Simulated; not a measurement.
# N2CLi2, PBE: a self-consistent calculation at fixed positions

Program: an electronic-structure code (development build), plane waves with its own PAW datasets. The cell matches entry 4031435 of the Crystallography Open Database, at 1.032 times its volume per atom.

## Input

Lengths are in Å, energies in eV and positions fractional. Keys for the starting density, mixing and convergence are left out.

```yaml
crystal:
  lattice:
    - [0.0, 3.72553, 0.0]
    - [3.72553, 0.0, 0.0]
    - [1.862765, 1.862765, -4.379292]
  atoms:
    - { symbol: "N", position: [0.1419, 0.1419, 0.7162] }
    - { symbol: "N", position: [0.8581, 0.8581, 0.2838] }
    - { symbol: C, position: [0.0, 0.0, 0.0] }
    - { symbol: Li, position: [0.75, 0.25, 0.5] }
    - { symbol: Li, position: [0.25, 0.75, 0.5] }
kpoints:
  mp_grid: { grid: [5, 5, 4], shift: [0.5, 0.5, 0.5] }
magnetization:
  spin_polarized: false
scf:
  occupations: { method: fermi_dirac }
  lower_state_search: "off"
hamiltonian:
  pseudopotentials: { kind: paw }
  xc: pbe
basis:
  ecutwfc: 420
```

## Result

- Free energy: -1431.7260 eV per cell, -286.3452 eV per atom (its zero depends on the PAW datasets)
- Energy extrapolated to zero smearing: -1431.7260 eV per cell
- Valence electrons: 20
- k-points at the start of the run: 30
- Spin: not polarised

Electrons near each atom are the smooth valence density's integral over a sphere (radii in Å: N 1.02, C 1.06, Li 1.40). The spheres may overlap, only waves up to 11 Å⁻¹ are summed, and the values aren't ionic charges.

| Atom | Electrons |
|---|---|
| N 1 | 5.33 |
| N 2 | 5.33 |
| C 3 | 5.15 |
| Li 4 | 3.22 |
| Li 5 | 3.22 |

Long-wave Fourier components of the smooth valence density, as its integral over the cell times exp(-iG·r), in electrons:

| h k l | d, Å | Re | Im |
|---|---|---|---|
| 0 0 1 | 4.379 | -3.50 | 0.00 |
| 0 1 0 | 3.428 | 7.28 | 0.00 |
| 0 1 1 | 3.428 | 7.28 | 0.00 |
| 1 0 0 | 3.428 | 7.28 | 0.00 |
| 1 0 1 | 3.428 | 7.28 | 0.00 |
| 1 1 1 | 2.634 | 4.50 | 0.00 |
| 1 -1 0 | 2.634 | 4.50 | 0.00 |
| 0 1 2 | 2.298 | -3.25 | 0.00 |
| 0 1 -1 | 2.298 | -3.25 | 0.00 |
| 1 0 2 | 2.298 | -3.25 | 0.00 |
| 1 0 -1 | 2.298 | -3.25 | 0.00 |
| 1 1 0 | 2.257 | 3.58 | 0.00 |
| 1 1 2 | 2.257 | 3.58 | 0.00 |
| 1 -1 1 | 2.257 | 3.58 | 0.00 |

This state isn't known to be the ground state.
